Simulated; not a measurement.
# In8Ag4, r2SCAN: a self-consistent calculation at fixed positions

Program: an electronic-structure code (development build), plane waves with its own PAW datasets. The cell is a slab in vacuum. It was generated, and needn't be a real material.

## Input

Lengths are in Å, energies in eV and positions fractional. Keys for the starting density, mixing and convergence are left out.

```yaml
crystal:
  lattice:
    - [5.450435, 0.0, 0.0]
    - [-1.476129, 5.266495, 0.0]
    - [0.0, 0.0, 24.56543091]
  atoms:
    - { symbol: In, position: [0.747255, 0.557935, 0.44324775] }
    - { symbol: In, position: [0.170562, 0.171953, 0.63642976] }
    - { symbol: In, position: [0.225853, 0.475299, 0.34601469] }
    - { symbol: In, position: [0.63827, 0.02135, 0.52953682] }
    - { symbol: In, position: [0.606814, 0.080294, 0.39331267] }
    - { symbol: In, position: [0.070695, 0.655044, 0.57719347] }
    - { symbol: In, position: [0.127666, 0.165416, 0.48158401] }
    - { symbol: In, position: [0.58341, 0.825968, 0.65398531] }
    - { symbol: Ag, position: [0.096317, 0.890024, 0.36786786] }
    - { symbol: Ag, position: [0.493342, 0.501527, 0.54492829] }
    - { symbol: Ag, position: [0.317371, 0.779631, 0.47275439] }
    - { symbol: Ag, position: [0.681757, 0.369756, 0.64272456] }
kpoints:
  mp_grid: { grid: [4, 4, 1], shift: [0.0, 0.0, 0.0] }
magnetization:
  spin_polarized: false
scf:
  occupations: { method: methfessel_paxton, width: 0.0778 }
  lower_state_search: "off"
hamiltonian:
  pseudopotentials: { kind: paw }
  xc: r2scan
efield:
  axis: 3
  dipole_correction: true
  amplitude: 0.135
basis:
  ecutwfc: 500
```

## Result

- Free energy: -75306.8473 eV per cell, -6275.5706 eV per atom (its zero depends on the PAW datasets)
- Energy extrapolated to zero smearing: -75306.8479 eV per cell
- Valence electrons: 180
- k-points at the start of the run: 10
- Spin: not polarised

Electrons near each atom are the smooth valence density's integral over a sphere (radii in Å: In 1.40, Ag 1.40). The spheres may overlap, only waves up to 11 Å⁻¹ are summed, and the values aren't ionic charges.

| Atom | Electrons |
|---|---|
| In 1 | 11.45 |
| In 2 | 11.38 |
| In 3 | 11.33 |
| In 4 | 11.65 |
| In 5 | 11.44 |
| In 6 | 11.45 |
| In 7 | 11.50 |
| In 8 | 11.39 |
| Ag 9 | 18.08 |
| Ag 10 | 18.25 |
| Ag 11 | 18.41 |
| Ag 12 | 18.13 |

Long-wave Fourier components of the smooth valence density, as its integral over the cell times exp(-iG·r), in electrons:

| h k l | d, Å | Re | Im |
|---|---|---|---|
| 0 0 1 | 24.565 | -143 | 6.95 |
| 0 0 2 | 12.283 | 59.7 | -7.28 |
| 0 0 3 | 8.188 | 12.7 | 0.88 |
| 0 0 4 | 6.141 | -33.2 | 5.84 |
| 0 1 0 | 5.266 | -3.23 | 10.1 |
| 1 0 0 | 5.248 | -17.3 | -11.3 |
| 0 1 1 | 5.149 | 13.8 | -21.3 |
| 0 1 -1 | 5.149 | -8.27 | -0.03 |
| 1 0 1 | 5.132 | -3.23 | -6.29 |
| 1 0 -1 | 5.132 | 35.3 | 26.0 |
| 0 0 5 | 4.913 | 6.06 | -6.27 |
| 0 1 2 | 4.840 | -17.0 | 30.5 |
| 0 1 -2 | 4.840 | 12.7 | -6.96 |
| 1 0 2 | 4.826 | 7.68 | 12.5 |

This state isn't known to be the ground state.
